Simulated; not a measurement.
# Sr2S2, PBE: a self-consistent calculation at fixed positions

Program: an electronic-structure code (development build), plane waves with its own PAW datasets. The cell is strained, with displaced atoms. It was generated, and needn't be a real material.

## Input

Lengths are in Å, energies in eV and positions fractional. Keys for the starting density, mixing and convergence are left out.

```yaml
crystal:
  lattice:
    - [-3.089915, 6.202995, 3.078826]
    - [3.114365, 0.009053, 3.08517]
    - [3.139766, 3.134598, -0.016349]
  atoms:
    - { symbol: Sr, position: [0.995924, 0.986614, 0.015685] }
    - { symbol: Sr, position: [0.504464, 0.504012, 0.008905] }
    - { symbol: S, position: [0.247538, 0.73196, 0.514464] }
    - { symbol: S, position: [0.752391, 0.2602, 0.497485] }
kpoints:
  mp_grid: { grid: [3, 5, 5], shift: [0.5, 0.5, 0.0] }
magnetization:
  spin_polarized: false
scf:
  occupations: { method: fermi_dirac }
  lower_state_search: "off"
hamiltonian:
  pseudopotentials: { kind: paw }
  xc: pbe
basis:
  ecutwfc: 420
```

## Result

- Free energy: -8901.1067 eV per cell, -2225.2767 eV per atom (its zero depends on the PAW datasets)
- Energy extrapolated to zero smearing: -8901.1067 eV per cell
- Valence electrons: 32
- k-points at the start of the run: 38
- Spin: not polarised

Electrons near each atom are the smooth valence density's integral over a sphere (radii in Å: Sr 1.40, S 1.32). The spheres may overlap, only waves up to 11 Å⁻¹ are summed, and the values aren't ionic charges.

| Atom | Electrons |
|---|---|
| Sr 1 | 7.99 |
| Sr 2 | 7.98 |
| S 3 | 5.30 |
| S 4 | 5.32 |

Long-wave Fourier components of the smooth valence density, as the integral over the cell of the density times exp(-iG·r), in electrons:

| h k l | d, Å | Re | Im |
|---|---|---|---|
| 1 0 0 | 7.147 | 0.17 | 0.43 |
| 1 0 1 | 3.776 | 0.30 | 0.05 |
| 0 1 1 | 3.766 | 0.29 | 0.39 |
| 0 1 0 | 3.732 | -0.69 | 0.61 |
| 0 0 1 | 3.617 | 4.06 | -0.60 |
| 1 1 1 | 3.592 | 4.06 | -0.46 |
| 1 -1 0 | 3.579 | 4.09 | -0.17 |
| 2 0 0 | 3.574 | 4.07 | -0.03 |
| 1 -1 -1 | 3.121 | 15.5 | 0.53 |
| 2 0 1 | 3.116 | 15.4 | -0.98 |
| 1 1 0 | 3.092 | 15.2 | 0.41 |
| 1 0 -1 | 2.865 | -0.36 | 0.41 |
| 2 -1 0 | 2.845 | 0.29 | -0.02 |
| 2 1 1 | 2.844 | -0.28 | 0.76 |

This state isn't known to be the ground state.
